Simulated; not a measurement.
# Sn2Li2Pd4, PBE: a self-consistent calculation at fixed positions

Program: an electronic-structure code (development build), plane waves with its own PAW datasets. The cell is a slab in vacuum. It was generated, and needn't be a real material.

## Input

Lengths are in Å, energies in eV and positions fractional. Keys for the starting density, mixing and convergence are left out.

```yaml
crystal:
  lattice:
    - [4.428566, 0.0, 0.0]
    - [2.377428, 3.874649, 0.0]
    - [0.0, 0.0, 18.794427]
  atoms:
    - { symbol: Sn, position: [0.883036, 0.913148, 0.068058] }
    - { symbol: Sn, position: [0.610024, 0.554686, 0.252656] }
    - { symbol: Li, position: [0.254982, 0.211731, 0.157245] }
    - { symbol: Li, position: [0.933416, 0.874772, 0.343746] }
    - { symbol: Pd, position: [0.52409, 0.551577, 0.109782] }
    - { symbol: Pd, position: [0.249049, 0.2159, 0.30881] }
    - { symbol: Pd, position: [0.217036, 0.188574, 0.02336] }
    - { symbol: Pd, position: [0.923479, 0.883461, 0.209681] }
kpoints:
  mp_grid: { grid: [5, 5, 1], shift: [0.5, 0.0, 0.0] }
magnetization:
  spin_polarized: false
scf:
  occupations: { method: fermi_dirac }
  lower_state_search: "off"
hamiltonian:
  pseudopotentials: { kind: paw }
  xc: pbe
basis:
  ecutwfc: 420
```

## Result

- Free energy: -40351.6573 eV per cell, -5043.9572 eV per atom (its zero depends on the PAW datasets)
- Energy extrapolated to zero smearing: -40351.6022 eV per cell
- Valence electrons: 106
- k-points at the start of the run: 13
- Spin: not polarised

Electrons near each atom are the smooth valence density's integral over a sphere (radii in Å: Sn 1.40, Li 1.40, Pd 1.40). The spheres may overlap, only waves up to 11 Å⁻¹ are summed, and the values aren't ionic charges.

| Atom | Electrons |
|---|---|
| Sn 1 | 12.48 |
| Sn 2 | 12.40 |
| Li 3 | 3.06 |
| Li 4 | 2.75 |
| Pd 5 | 17.40 |
| Pd 6 | 17.27 |
| Pd 7 | 17.25 |
| Pd 8 | 17.41 |

Long-wave Fourier components of the smooth valence density, as its integral over the cell times exp(-iG·r), in electrons:

| h k l | d, Å | Re | Im |
|---|---|---|---|
| 0 0 1 | 18.794 | 41.7 | -72.1 |
| 0 0 2 | 9.397 | -14.7 | -28.0 |
| 0 0 3 | 6.265 | 14.3 | -2.55 |
| 0 0 4 | 4.699 | 14.0 | -27.7 |
| 1 1 0 | 3.914 | -1.31 | -1.73 |
| 0 1 0 | 3.875 | 6.37 | -4.85 |
| 1 1 1 | 3.832 | 6.32 | -3.96 |
| 1 1 -1 | 3.832 | 3.91 | 2.49 |
| 0 1 1 | 3.795 | 5.89 | -0.40 |
| 0 1 -1 | 3.795 | 1.70 | 1.57 |
| 1 0 0 | 3.775 | 2.95 | -7.22 |
| 0 0 5 | 3.759 | -9.06 | -19.0 |
| 1 0 1 | 3.701 | 1.38 | -1.57 |
| 1 0 -1 | 3.701 | 0.47 | -0.27 |

This state isn't known to be the ground state.
